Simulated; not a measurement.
# ClLuO8Bi2Sr2Ni2, r2SCAN: a self-consistent calculation at fixed positions

Program: an electronic-structure code (development build), plane waves with its own PAW datasets. The cell is a stack of two films. It was generated, and needn't be a real material.

## Input

Lengths are in Å, energies in eV and positions fractional. Keys for the starting density, mixing and convergence are left out.

```yaml
crystal:
  lattice:
    - [8.960022, 0.271083, 0.096339]
    - [0.28294, -3.608337, -0.012881]
    - [0.099508, 0.041717, 9.288222]
  atoms:
    - { symbol: Cl, position: [0.335084, 0.594055, 0.35822] }
    - { symbol: Lu, position: [0.866468, 0.581677, 0.364604] }
    - { symbol: O, position: [0.709943, 0.549189, 0.127503] }
    - { symbol: O, position: [0.696409, 0.006442, 0.332153] }
    - { symbol: O, position: [0.984773, 0.500714, 0.117387] }
    - { symbol: O, position: [0.990673, 0.078344, 0.36256] }
    - { symbol: Bi, position: [0.582026, 0.050329, 0.140369] }
    - { symbol: Bi, position: [0.111431, 0.012477, 0.121015] }
    - { symbol: Sr, position: [0.85977, 0.872248, 0.81062] }
    - { symbol: Sr, position: [0.162443, 0.260496, 0.62619] }
    - { symbol: Ni, position: [0.373998, 0.613853, 0.831917] }
    - { symbol: Ni, position: [0.643157, 0.520147, 0.639684] }
    - { symbol: O, position: [0.634511, 0.544909, 0.831785] }
    - { symbol: O, position: [0.426033, 0.599653, 0.620809] }
    - { symbol: O, position: [0.180369, 0.721294, 0.823349] }
    - { symbol: O, position: [0.897648, 0.3928, 0.608225] }
kpoints:
  mp_grid: { grid: [2, 5, 2], shift: [0.0, 0.5, 0.5] }
magnetization:
  spin_polarized: false
scf:
  occupations: { method: fermi_dirac, width: 0.0744 }
  lower_state_search: "off"
hamiltonian:
  pseudopotentials: { kind: paw }
  xc: r2scan
basis:
  ecutwfc: 500
```

## Result

- Free energy: -64001.4234 eV per cell, -4000.0890 eV per atom (its zero depends on the PAW datasets)
- Energy extrapolated to zero smearing: -64001.3826 eV per cell
- Valence electrons: 166
- k-points at the start of the run: 10
- Spin: not polarised

Electrons near each atom are the smooth valence density's integral over a sphere (radii in Å: Cl 1.28, Lu 1.40, O 0.95, Bi 1.40, Sr 1.40, Ni 1.38). The spheres may overlap, only waves up to 11 Å⁻¹ are summed, and the values aren't ionic charges.

| Atom | Electrons |
|---|---|
| Cl 1 | 6.14 |
| Lu 2 | 23.04 |
| O 3 | 5.67 |
| O 4 | 5.69 |
| O 5 | 5.69 |
| O 6 | 5.71 |
| Bi 7 | 12.83 |
| Bi 8 | 12.70 |
| Sr 9 | 8.04 |
| Sr 10 | 8.04 |
| Ni 11 | 17.70 |
| Ni 12 | 17.68 |
| O 13 | 5.60 |
| O 14 | 5.49 |
| O 15 | 5.65 |
| O 16 | 5.61 |

Long-wave Fourier components of the smooth valence density, as its integral over the cell times exp(-iG·r), in electrons:

| h k l | d, Å | Re | Im |
|---|---|---|---|
| 0 0 1 | 9.286 | -8.38 | 0.46 |
| 1 0 0 | 8.952 | 4.57 | 22.5 |
| 1 0 1 | 6.517 | 8.55 | -41.3 |
| 1 0 -1 | 6.375 | -25.3 | 8.44 |
| 0 0 2 | 4.643 | -29.6 | -2.25 |
| 2 0 0 | 4.476 | -3.07 | 1.93 |
| 1 0 2 | 4.159 | 9.33 | 6.75 |
| 1 0 -2 | 4.085 | 4.36 | -14.0 |
| 2 0 1 | 4.067 | 4.63 | -25.4 |
| 2 0 -1 | 3.998 | 5.11 | -7.89 |
| 0 1 0 | 3.615 | -37.7 | 22.9 |
| 1 1 0 | 3.410 | 9.95 | -21.8 |
| 0 1 -1 | 3.378 | 30.0 | 30.4 |
| 0 1 1 | 3.360 | 10.8 | -20.7 |

This state isn't known to be the ground state.
